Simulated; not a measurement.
# HYO4, a composed functional: a self-consistent calculation at fixed positions

Program: an electronic-structure code (development build), plane waves with its own PAW datasets. The cell is a known structure type with other elements put in, then strained and with its atoms displaced. It was generated, and needn't be a real material.

## Input

Lengths are in Å, energies in eV and positions fractional. Keys for the starting density, mixing and convergence are left out.

```yaml
crystal:
  lattice:
    - [2.499755, 2.647394, -0.006707]
    - [2.468547, -2.618291, 0.012452]
    - [-0.006038, 0.018775, -5.151302]
  atoms:
    - { symbol: H, position: [0.045324, 0.003097, 0.988666] }
    - { symbol: "Y", position: [0.483134, 0.449994, 0.509085] }
    - { symbol: O, position: [0.551037, 0.02127, 0.763908] }
    - { symbol: O, position: [0.021653, 0.523959, 0.229769] }
    - { symbol: O, position: [0.445587, 0.054165, 0.254725] }
    - { symbol: O, position: [0.041318, 0.44281, 0.728249] }
kpoints:
  mp_grid: { grid: [5, 5, 4], shift: [0.5, 0.0, 0.0] }
magnetization:
  spin_polarized: false
scf:
  occupations: { method: fermi_dirac, width: 0.0457 }
  lower_state_search: "off"
hamiltonian:
  pseudopotentials: { kind: paw }
  xc: { exchange: { slater: 0.3, rpbe: 0.7 }, correlation: pbesol }
basis:
  ecutwfc: 420
```

## Result

- Free energy: -6078.2358 eV per cell, -1013.0393 eV per atom (its zero depends on the PAW datasets)
- Energy extrapolated to zero smearing: -6078.2080 eV per cell
- Valence electrons: 36
- k-points at the start of the run: 51
- Spin: not polarised

Electrons near each atom are the smooth valence density's integral over a sphere (radii in Å: H 0.66, Y 1.40, O 0.95). The spheres may overlap, only waves up to 11 Å⁻¹ are summed, and the values aren't ionic charges.

| Atom | Electrons |
|---|---|
| H 1 | 0.27 |
| Y 2 | 9.77 |
| O 3 | 5.40 |
| O 4 | 5.32 |
| O 5 | 5.44 |
| O 6 | 5.47 |

Long-wave Fourier components of the smooth valence density, as its integral over the cell times exp(-iG·r), in electrons:

| h k l | d, Å | Re | Im |
|---|---|---|---|
| 0 0 1 | 5.151 | -7.13 | 0.52 |
| 1 0 0 | 3.635 | -5.66 | -2.82 |
| 0 1 0 | 3.592 | -5.56 | -5.23 |
| 1 0 1 | 2.975 | 3.11 | 0.36 |
| 1 0 -1 | 2.965 | 7.59 | 1.07 |
| 0 1 -1 | 2.956 | 4.29 | 1.82 |
| 0 1 1 | 2.937 | 6.97 | 2.04 |
| 1 -1 0 | 2.633 | -9.35 | -0.57 |
| 0 0 2 | 2.576 | -10.4 | -1.59 |
| 1 1 0 | 2.484 | -10.5 | 3.99 |
| 1 -1 1 | 2.351 | -8.71 | 0.72 |
| 1 -1 -1 | 2.337 | 1.23 | 0.39 |
| 1 1 -1 | 2.240 | -2.80 | -1.58 |
| 1 1 1 | 2.235 | -3.37 | -0.85 |

This state isn't known to be the ground state.
